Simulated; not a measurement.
# S6Tl6Si2, r2SCAN: a self-consistent calculation at fixed positions

Program: an electronic-structure code (development build), plane waves with its own PAW datasets. The cell is a known structure type with other elements put in, at an estimated volume. It was generated, and needn't be a real material.

## Input

Lengths are in Å, energies in eV and positions fractional. Keys for the starting density, mixing and convergence are left out.

```yaml
crystal:
  lattice:
    - [5.587254, 0.0, 0.0]
    - [0.0, 9.954221, 0.0]
    - [-0.970996, 0.0, 6.797032]
  atoms:
    - { symbol: S, position: [0.6772, 0.25, 0.4384] }
    - { symbol: S, position: [0.3228, 0.75, 0.5616] }
    - { symbol: Tl, position: [0.7298, 0.5553, 0.329] }
    - { symbol: Tl, position: [0.2702, 0.0553, 0.671] }
    - { symbol: Tl, position: [0.2702, 0.4447, 0.671] }
    - { symbol: Tl, position: [0.7298, 0.9447, 0.329] }
    - { symbol: Si, position: [0.396, 0.25, 0.254] }
    - { symbol: Si, position: [0.604, 0.75, 0.746] }
    - { symbol: S, position: [0.2461, 0.0858, 0.1722] }
    - { symbol: S, position: [0.7539, 0.5858, 0.8278] }
    - { symbol: S, position: [0.7539, 0.9142, 0.8278] }
    - { symbol: S, position: [0.2461, 0.4142, 0.1722] }
    - { symbol: Tl, position: [0.8232, 0.25, 0.9746] }
    - { symbol: Tl, position: [0.1768, 0.75, 0.0254] }
kpoints:
  mp_grid: { grid: [3, 2, 3], shift: [0.0, 0.0, 0.0] }
magnetization:
  spin_polarized: false
scf:
  occupations: { method: fermi_dirac }
  lower_state_search: "off"
hamiltonian:
  pseudopotentials: { kind: paw }
  xc: r2scan
basis:
  ecutwfc: 500
```

## Result

- Free energy: -75467.7998 eV per cell, -5390.5571 eV per atom (its zero depends on the PAW datasets)
- Energy extrapolated to zero smearing: -75467.6996 eV per cell
- Valence electrons: 122
- k-points at the start of the run: 10
- Spin: not polarised

Electrons near each atom are the smooth valence density's integral over a sphere (radii in Å: S 1.32, Tl 1.40, Si 1.40). The spheres may overlap, only waves up to 11 Å⁻¹ are summed, and the values aren't ionic charges.

| Atom | Electrons |
|---|---|
| S 1 | 5.59 |
| S 2 | 5.59 |
| Tl 3 | 11.16 |
| Tl 4 | 11.16 |
| Tl 5 | 11.16 |
| Tl 6 | 11.16 |
| Si 7 | 5.08 |
| Si 8 | 5.08 |
| S 9 | 5.59 |
| S 10 | 5.59 |
| S 11 | 5.59 |
| S 12 | 5.59 |
| Tl 13 | 11.18 |
| Tl 14 | 11.18 |

Long-wave Fourier components of the smooth valence density, as its integral over the cell times exp(-iG·r), in electrons:

| h k l | d, Å | Re | Im |
|---|---|---|---|
| 0 0 1 | 6.797 | 0.76 | 0.00 |
| 0 1 1 | 5.613 | -1.76 | 0.00 |
| 0 1 -1 | 5.613 | 1.76 | 0.00 |
| 1 0 0 | 5.531 | -4.04 | 0.00 |
| 0 2 0 | 4.977 | 5.22 | 0.00 |
| 1 1 0 | 4.835 | 0.30 | 0.00 |
| 1 -1 0 | 4.835 | -0.30 | 0.00 |
| 1 0 -1 | 4.622 | -1.28 | 0.00 |
| 1 1 -1 | 4.192 | 7.17 | 0.00 |
| 1 -1 -1 | 4.192 | -7.17 | 0.00 |
| 1 0 1 | 4.021 | 28.4 | 0.00 |
| 0 2 1 | 4.016 | -19.9 | 0.00 |
| 0 2 -1 | 4.016 | -19.9 | 0.00 |
| 1 1 1 | 3.728 | 14.5 | 0.00 |

This state isn't known to be the ground state.
